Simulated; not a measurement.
# Cd2K2, r2SCAN: a self-consistent calculation at fixed positions

Program: an electronic-structure code (development build), plane waves with its own PAW datasets. The cell is a known structure type with other elements put in, then strained and with its atoms displaced. It was generated, and needn't be a real material.

## Input

Lengths are in Å, energies in eV and positions fractional. Keys for the starting density, mixing and convergence are left out.

```yaml
crystal:
  lattice:
    - [-0.004682, 3.925783, 3.924121]
    - [3.934998, -0.009326, 3.928765]
    - [3.931137, 3.926566, -0.005465]
  atoms:
    - { symbol: Cd, position: [0.493303, 0.494909, 0.482144] }
    - { symbol: Cd, position: [0.750316, 0.765046, 0.73502] }
    - { symbol: K, position: [0.996938, 0.96036, 0.021421] }
    - { symbol: K, position: [0.238762, 0.262515, 0.24877] }
kpoints:
  mp_grid: { grid: [4, 4, 4], shift: [0.0, 0.0, 0.5] }
magnetization:
  spin_polarized: false
scf:
  occupations: { method: fermi_dirac, width: 0.128 }
  lower_state_search: "off"
hamiltonian:
  pseudopotentials: { kind: paw }
  xc: r2scan
basis:
  ecutwfc: 500
```

## Result

- Free energy: -19621.1392 eV per cell, -4905.2848 eV per atom (its zero depends on the PAW datasets)
- Energy extrapolated to zero smearing: -19621.0591 eV per cell
- Valence electrons: 58
- k-points at the start of the run: 32
- Spin: not polarised

Electrons near each atom are the smooth valence density's integral over a sphere (radii in Å: Cd 1.40, K 1.40). The spheres may overlap, only waves up to 11 Å⁻¹ are summed, and the values aren't ionic charges.

| Atom | Electrons |
|---|---|
| Cd 1 | 18.68 |
| Cd 2 | 18.68 |
| K 3 | 7.88 |
| K 4 | 7.88 |

Long-wave Fourier components of the smooth valence density, as its integral over the cell times exp(-iG·r), in electrons:

| h k l | d, Å | Re | Im |
|---|---|---|---|
| 0 1 0 | 4.547 | -9.15 | 11.0 |
| 0 0 1 | 4.541 | -11.5 | 7.17 |
| 1 0 0 | 4.540 | -9.49 | 9.45 |
| 1 1 1 | 4.533 | -9.82 | -12.2 |
| 0 1 1 | 3.935 | -0.19 | 3.38 |
| 1 0 1 | 3.931 | -0.14 | -0.21 |
| 1 1 0 | 3.929 | -0.19 | 4.33 |
| 1 -1 0 | 2.784 | 34.6 | 0.94 |
| 0 1 -1 | 2.783 | 34.1 | -2.07 |
| 1 0 -1 | 2.781 | 34.6 | -1.11 |
| 1 2 1 | 2.780 | 34.1 | 2.90 |
| 1 1 2 | 2.778 | 34.1 | 4.95 |
| 2 1 1 | 2.775 | 34.3 | 3.86 |
| 0 2 1 | 2.374 | -7.75 | -7.75 |

This state isn't known to be the ground state.
